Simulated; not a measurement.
# Ni4VNLi, a composed functional: a self-consistent calculation at fixed positions

Program: an electronic-structure code (development build), plane waves with its own PAW datasets. The cell is a stack of two films. It was generated, and needn't be a real material.

## Input

Lengths are in Å, energies in eV and positions fractional. Keys for the starting density, mixing and convergence are left out.

```yaml
crystal:
  lattice:
    - [3.456637, -0.004919, 0.015359]
    - [-0.005071, 3.656189, 0.02202]
    - [0.032421, 0.045092, 7.577915]
  atoms:
    - { symbol: Ni, position: [0.208438, 0.335253, 0.0992] }
    - { symbol: Ni, position: [0.653414, 0.805342, 0.109615] }
    - { symbol: Ni, position: [0.160827, 0.859322, 0.36862] }
    - { symbol: V, position: [0.639975, 0.308993, 0.326198] }
    - { symbol: Ni, position: [0.39077, 0.795634, 0.643398] }
    - { symbol: "N", position: [0.866332, 0.830139, 0.654526] }
    - { symbol: Li, position: [0.872413, 0.309076, 0.758752] }
kpoints:
  mp_grid: { grid: [5, 5, 3], shift: [0.0, 0.0, 0.5] }
magnetization:
  spin_polarized: false
scf:
  occupations: { method: fermi_dirac }
  lower_state_search: "off"
hamiltonian:
  pseudopotentials: { kind: paw }
  xc: { exchange: r2scan, correlation: pbesol }
basis:
  ecutwfc: 500
```

## Result

- Free energy: -26908.6211 eV per cell, -3844.0887 eV per atom (its zero depends on the PAW datasets)
- Energy extrapolated to zero smearing: -26908.5135 eV per cell
- Valence electrons: 93
- k-points at the start of the run: 38
- Spin: not polarised

Electrons near each atom are the smooth valence density's integral over a sphere (radii in Å: Ni 1.38, V 1.40, N 1.02, Li 1.40). The spheres may overlap, only waves up to 11 Å⁻¹ are summed, and the values aren't ionic charges.

| Atom | Electrons |
|---|---|
| Ni 1 | 17.66 |
| Ni 2 | 17.67 |
| Ni 3 | 17.81 |
| V 4 | 12.25 |
| Ni 5 | 18.70 |
| N 6 | 5.05 |
| Li 7 | 3.18 |

Long-wave Fourier components of the smooth valence density, as its integral over the cell times exp(-iG·r), in electrons:

| h k l | d, Å | Re | Im |
|---|---|---|---|
| 0 0 1 | 7.577 | -3.09 | -24.1 |
| 0 0 2 | 3.789 | -6.22 | -24.2 |
| 0 1 0 | 3.656 | 8.79 | 19.5 |
| 1 0 0 | 3.457 | -9.94 | -12.3 |
| 0 1 1 | 3.308 | -19.7 | -12.4 |
| 0 1 -1 | 3.277 | -0.99 | -14.8 |
| 1 0 1 | 3.155 | -0.42 | 4.26 |
| 1 0 -1 | 3.134 | -0.22 | 9.74 |
| 0 1 2 | 2.647 | 10.6 | 2.91 |
| 0 1 -2 | 2.615 | -12.6 | -2.98 |
| 1 0 2 | 2.565 | 0.98 | 9.89 |
| 1 0 -2 | 2.542 | 3.18 | -19.0 |
| 0 0 3 | 2.526 | 21.0 | -25.0 |
| 1 -1 0 | 2.515 | -0.58 | 7.91 |

This state isn't known to be the ground state.
